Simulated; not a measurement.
# PdLiCr2Eu3O3, PBE: a self-consistent calculation at fixed positions

Program: an electronic-structure code (development build), plane waves with its own PAW datasets. The cell is a stack of two films. It was generated, and needn't be a real material.

## Input

Lengths are in Å, energies in eV and positions fractional. Keys for the starting density, mixing and convergence are left out.

```yaml
crystal:
  lattice:
    - [3.519314, -0.004663, -0.000106]
    - [1.763695, -2.974807, -0.051191]
    - [-0.000466, 0.258689, 15.484878]
  atoms:
    - { symbol: Pd, position: [0.594678, 0.980032, 0.050012], spin: 1.0 }
    - { symbol: Li, position: [0.293292, 0.602366, 0.184751] }
    - { symbol: Cr, position: [0.59313, 0.974979, 0.260107], spin: 3.0 }
    - { symbol: Cr, position: [0.90333, 0.31727, 0.122884], spin: 3.0 }
    - { symbol: Eu, position: [0.765128, 0.888534, 0.465937], spin: 7.0 }
    - { symbol: Eu, position: [0.08512, 0.186193, 0.698442], spin: 7.0 }
    - { symbol: Eu, position: [0.440902, 0.551624, 0.908368], spin: 7.0 }
    - { symbol: O, position: [0.127177, 0.231303, 0.354112] }
    - { symbol: O, position: [0.423541, 0.526769, 0.566873] }
    - { symbol: O, position: [0.775599, 0.88505, 0.799364] }
kpoints:
  mp_grid: { grid: [6, 6, 2], shift: [0.0, 0.0, 0.0] }
magnetization:
  spin_polarized: true
scf:
  occupations: { method: gaussian, width: 0.0525 }
hamiltonian:
  pseudopotentials: { kind: paw }
  xc: pbe
basis:
  ecutwfc: 420
```

## Result

- Free energy: -41936.7800 eV per cell, -4193.6780 eV per atom (its zero depends on the PAW datasets)
- Energy extrapolated to zero smearing: -41936.7717 eV per cell
- Valence electrons: 118
- k-points at the start of the run: 40
- Spin: collinear
- Total spin moment of the cell: about 21.5 μB

Electrons near each atom are the smooth valence density's integral over a sphere (radii in Å: Pd 1.40, Li 1.40, Cr 1.40, Eu 1.40, O 0.95). The spheres may overlap, only waves up to 11 Å⁻¹ are summed, and the values aren't ionic charges. The spin moments are the program's own, from other spheres that don't overlap.

| Atom | Electrons | Spin moment, μB |
|---|---|---|
| Pd 1 | 17.71 | -0.17 |
| Li 2 | 3.98 | -0.01 |
| Cr 3 | 13.17 | 2.82 |
| Cr 4 | 13.87 | -2.42 |
| Eu 5 | 14.82 | 6.49 |
| Eu 6 | 14.85 | 6.60 |
| Eu 7 | 14.92 | 6.59 |
| O 8 | 5.56 | -0.03 |
| O 9 | 5.56 | -0.09 |
| O 10 | 5.60 | -0.08 |

Long-wave Fourier components of the smooth valence density, as its integral over the cell times exp(-iG·r), in electrons:

| h k l | d, Å | Re | Im |
|---|---|---|---|
| 0 0 1 | 15.478 | 12.2 | -6.95 |
| 0 0 2 | 7.739 | 4.74 | -7.60 |
| 0 0 3 | 5.159 | -2.01 | -11.1 |
| 0 0 4 | 3.869 | 3.46 | 2.33 |
| 0 0 5 | 3.096 | -25.0 | -11.6 |
| 1 1 0 | 3.032 | -13.9 | 1.61 |
| 1 0 0 | 3.025 | -10.2 | 15.7 |
| 1 1 -1 | 2.985 | -0.18 | -19.8 |
| 1 0 1 | 2.978 | -0.56 | 8.61 |
| 0 1 0 | 2.971 | 16.8 | -4.84 |
| 1 1 1 | 2.966 | 7.09 | 12.3 |
| 1 0 -1 | 2.959 | -24.3 | -1.75 |
| 0 1 -1 | 2.936 | -2.62 | 8.46 |
| 0 1 1 | 2.900 | -5.84 | -12.5 |

This state isn't known to be the ground state.
